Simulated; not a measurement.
# Tm6SK2, PBE: a self-consistent calculation at fixed positions

Program: an electronic-structure code (development build), plane waves with its own PAW datasets. The cell is a known structure type with other elements put in, then strained and with its atoms displaced. It was generated, and needn't be a real material.

## Input

Lengths are in Å, energies in eV and positions fractional. Keys for the starting density, mixing and convergence are left out.

```yaml
crystal:
  lattice:
    - [0.126416, 4.808916, 4.969022]
    - [5.460213, 0.008126, 5.087312]
    - [5.34389, 4.810883, 0.124449]
  atoms:
    - { symbol: Tm, position: [0.713093, 0.245715, 0.244963] }
    - { symbol: Tm, position: [0.23922, 0.732386, 0.243379] }
    - { symbol: Tm, position: [0.262169, 0.742545, 0.74663] }
    - { symbol: Tm, position: [0.792142, 0.234401, 0.758459] }
    - { symbol: Tm, position: [0.245756, 0.303079, 0.753558] }
    - { symbol: Tm, position: [0.716811, 0.751581, 0.26918] }
    - { symbol: S, position: [0.996136, 0.975662, 0.017235] }
    - { symbol: K, position: [0.225807, 0.244742, 0.284439] }
    - { symbol: K, position: [0.726828, 0.750975, 0.756518] }
kpoints:
  mp_grid: { grid: [3, 3, 3], shift: [0.0, 0.5, 0.0] }
magnetization:
  spin_polarized: false
scf:
  occupations: { method: fermi_dirac }
  lower_state_search: "off"
hamiltonian:
  pseudopotentials: { kind: paw }
  xc: pbe
basis:
  ecutwfc: 420
```

## Result

- Free energy: -81443.4206 eV per cell, -9049.2690 eV per atom (its zero depends on the PAW datasets)
- Energy extrapolated to zero smearing: -81442.3824 eV per cell
- Valence electrons: 162
- k-points at the start of the run: 14
- Spin: not polarised

Electrons near each atom are the smooth valence density's integral over a sphere (radii in Å: Tm 1.40, S 1.32, K 1.40). The spheres may overlap, only waves up to 11 Å⁻¹ are summed, and the values aren't ionic charges.

| Atom | Electrons |
|---|---|
| Tm 1 | 20.93 |
| Tm 2 | 21.18 |
| Tm 3 | 20.96 |
| Tm 4 | 21.17 |
| Tm 5 | 20.92 |
| Tm 6 | 20.98 |
| S 7 | 6.00 |
| K 8 | 8.00 |
| K 9 | 7.97 |

Long-wave Fourier components of the smooth valence density, as its integral over the cell times exp(-iG·r), in electrons:

| h k l | d, Å | Re | Im |
|---|---|---|---|
| 1 1 1 | 5.891 | 12.6 | 2.28 |
| 0 1 0 | 5.879 | -2.05 | 1.84 |
| 0 0 1 | 5.713 | 3.66 | -0.22 |
| 1 0 0 | 5.710 | 1.68 | -1.44 |
| 0 1 1 | 5.334 | 28.8 | -6.31 |
| 1 1 0 | 4.962 | 29.8 | 5.29 |
| 1 0 1 | 4.806 | 29.6 | 9.07 |
| 1 2 1 | 3.722 | -16.2 | 8.38 |
| 1 1 2 | 3.574 | -18.6 | -13.3 |
| 1 -1 0 | 3.567 | -19.6 | 16.4 |
| 1 0 -1 | 3.551 | -18.9 | -7.65 |
| 2 1 1 | 3.454 | -17.8 | 12.7 |
| 0 1 -1 | 3.450 | -18.5 | 2.37 |
| 1 2 2 | 3.207 | -3.67 | 4.05 |

This state isn't known to be the ground state.
